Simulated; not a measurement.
# Zr2Pd, PBE: a self-consistent calculation at fixed positions

Program: an electronic-structure code (development build), plane waves with its own PAW datasets. The cell is a known structure type with other elements put in, at an estimated volume. It was generated, and needn't be a real material.

## Input

Lengths are in Å, energies in eV and positions fractional. Keys for the starting density, mixing and convergence are left out.

```yaml
crystal:
  lattice:
    - [0.0, 3.223782, 0.0]
    - [3.223782, 0.0, 0.0]
    - [1.611891, 1.611891, -5.665264]
  atoms:
    - { symbol: Zr, position: [0.34, 0.34, 0.32] }
    - { symbol: Zr, position: [0.66, 0.66, 0.68] }
    - { symbol: Pd, position: [0.0, 0.0, 0.0] }
kpoints:
  mp_grid: { grid: [6, 6, 3], shift: [0.0, 0.0, 0.5] }
magnetization:
  spin_polarized: false
scf:
  occupations: { method: fermi_dirac }
  lower_state_search: "off"
hamiltonian:
  pseudopotentials: { kind: paw }
  xc: pbe
basis:
  ecutwfc: 420
```

## Result

- Free energy: -15341.9486 eV per cell, -5113.9829 eV per atom (its zero depends on the PAW datasets)
- Energy extrapolated to zero smearing: -15341.9078 eV per cell
- Valence electrons: 42
- k-points at the start of the run: 34
- Spin: not polarised

Electrons near each atom are the smooth valence density's integral over a sphere (radii in Å: Zr 1.40, Pd 1.40). The spheres may overlap, only waves up to 11 Å⁻¹ are summed, and the values aren't ionic charges.

| Atom | Electrons |
|---|---|
| Zr 1 | 10.09 |
| Zr 2 | 10.09 |
| Pd 3 | 17.37 |

Long-wave Fourier components of the smooth valence density, as its integral over the cell times exp(-iG·r), in electrons:

| h k l | d, Å | Re | Im |
|---|---|---|---|
| 0 0 1 | 5.665 | 7.57 | 0.00 |
| 0 1 0 | 3.101 | 5.41 | 0.00 |
| 1 0 0 | 3.101 | 5.41 | 0.00 |
| 0 1 1 | 3.101 | 5.41 | 0.00 |
| 1 0 1 | 3.101 | 5.41 | 0.00 |
| 0 0 2 | 2.833 | 4.19 | 0.00 |
| 0 1 2 | 2.452 | 18.5 | 0.00 |
| 0 1 -1 | 2.452 | 18.5 | 0.00 |
| 1 0 2 | 2.452 | 18.5 | 0.00 |
| 1 0 -1 | 2.452 | 18.5 | 0.00 |
| 1 1 1 | 2.280 | 16.8 | 0.00 |
| 1 -1 0 | 2.280 | 16.8 | 0.00 |
| 1 1 0 | 2.115 | 5.04 | 0.00 |
| 1 1 2 | 2.115 | 5.04 | 0.00 |

This state isn't known to be the ground state.
